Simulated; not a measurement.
# Ba2O4Br2Sb2, PBE with spin-orbit coupling: a self-consistent calculation at fixed positions

Program: an electronic-structure code (development build), plane waves with its own PAW datasets. The cell is a known structure type with other elements put in, then strained and with its atoms displaced. It was generated, and needn't be a real material.

## Input

Lengths are in Å, energies in eV and positions fractional. Keys for the starting density, mixing and convergence are left out.

```yaml
crystal:
  lattice:
    - [5.910895, 0.013772, -0.106774]
    - [2.940386, -6.271573, 0.063557]
    - [0.100658, 0.10081, -5.548005]
  atoms:
    - { symbol: Ba, position: [0.852843, 0.258031, 0.750752] }
    - { symbol: Ba, position: [0.120406, 0.746829, 0.244691] }
    - { symbol: O, position: [0.281579, 0.00083, 0.004421] }
    - { symbol: O, position: [0.721307, 0.000177, 0.508525] }
    - { symbol: O, position: [0.730554, 0.995022, 0.998896] }
    - { symbol: O, position: [0.303132, 0.005108, 0.496282] }
    - { symbol: Br, position: [0.253227, 0.497228, 0.757065] }
    - { symbol: Br, position: [0.75999, 0.496936, 0.252105] }
    - { symbol: Sb, position: [0.556686, 0.865121, 0.758052] }
    - { symbol: Sb, position: [0.434926, 0.13417, 0.234003] }
kpoints:
  mp_grid: { grid: [4, 3, 3], shift: [0.5, 0.0, 0.0] }
magnetization:
  noncollinear: true
  spin_orbit: true
scf:
  occupations: { method: methfessel_paxton, width: 0.0346 }
hamiltonian:
  pseudopotentials: { kind: paw_fr }
  xc: pbe
basis:
  ecutwfc: 420
```

## Result

- Free energy: -32728.3676 eV per cell, -3272.8368 eV per atom (its zero depends on the PAW datasets)
- Energy extrapolated to zero smearing: -32728.3676 eV per cell
- Valence electrons: 88
- k-points at the start of the run: 18
- Spin: spinor wavefunctions, with every site's spin moment under 0.01 μB

Electrons near each atom are the smooth valence density's integral over a sphere (radii in Å: Ba 1.40, O 0.95, Br 1.40, Sb 1.40). The spheres may overlap, only waves up to 11 Å⁻¹ are summed, and the values aren't ionic charges.

| Atom | Electrons |
|---|---|
| Ba 1 | 7.41 |
| Ba 2 | 7.40 |
| O 3 | 5.78 |
| O 4 | 5.68 |
| O 5 | 5.74 |
| O 6 | 5.73 |
| Br 7 | 6.16 |
| Br 8 | 6.16 |
| Sb 9 | 13.39 |
| Sb 10 | 13.42 |

Long-wave Fourier components of the smooth valence density, as its integral over the cell times exp(-iG·r), in electrons:

| h k l | d, Å | Re | Im |
|---|---|---|---|
| 0 1 0 | 6.275 | 27.6 | -0.21 |
| 0 0 1 | 5.543 | 2.23 | 0.10 |
| 1 0 0 | 5.353 | -17.9 | 0.49 |
| 1 1 0 | 5.338 | -17.2 | 0.43 |
| 0 1 -1 | 4.232 | 6.26 | 0.19 |
| 0 1 1 | 4.081 | -4.66 | -0.06 |
| 1 0 1 | 3.947 | -8.05 | -1.95 |
| 1 1 1 | 3.878 | 7.17 | 1.26 |
| 1 1 -1 | 3.812 | -7.78 | -0.59 |
| 1 0 -1 | 3.761 | 7.17 | 0.47 |
| 1 -1 0 | 3.420 | -16.6 | -0.55 |
| 1 2 0 | 3.408 | -15.3 | -0.11 |
| 0 2 0 | 3.138 | 14.9 | 0.39 |
| 1 -1 1 | 2.979 | -26.7 | -0.84 |

This state isn't known to be the ground state.
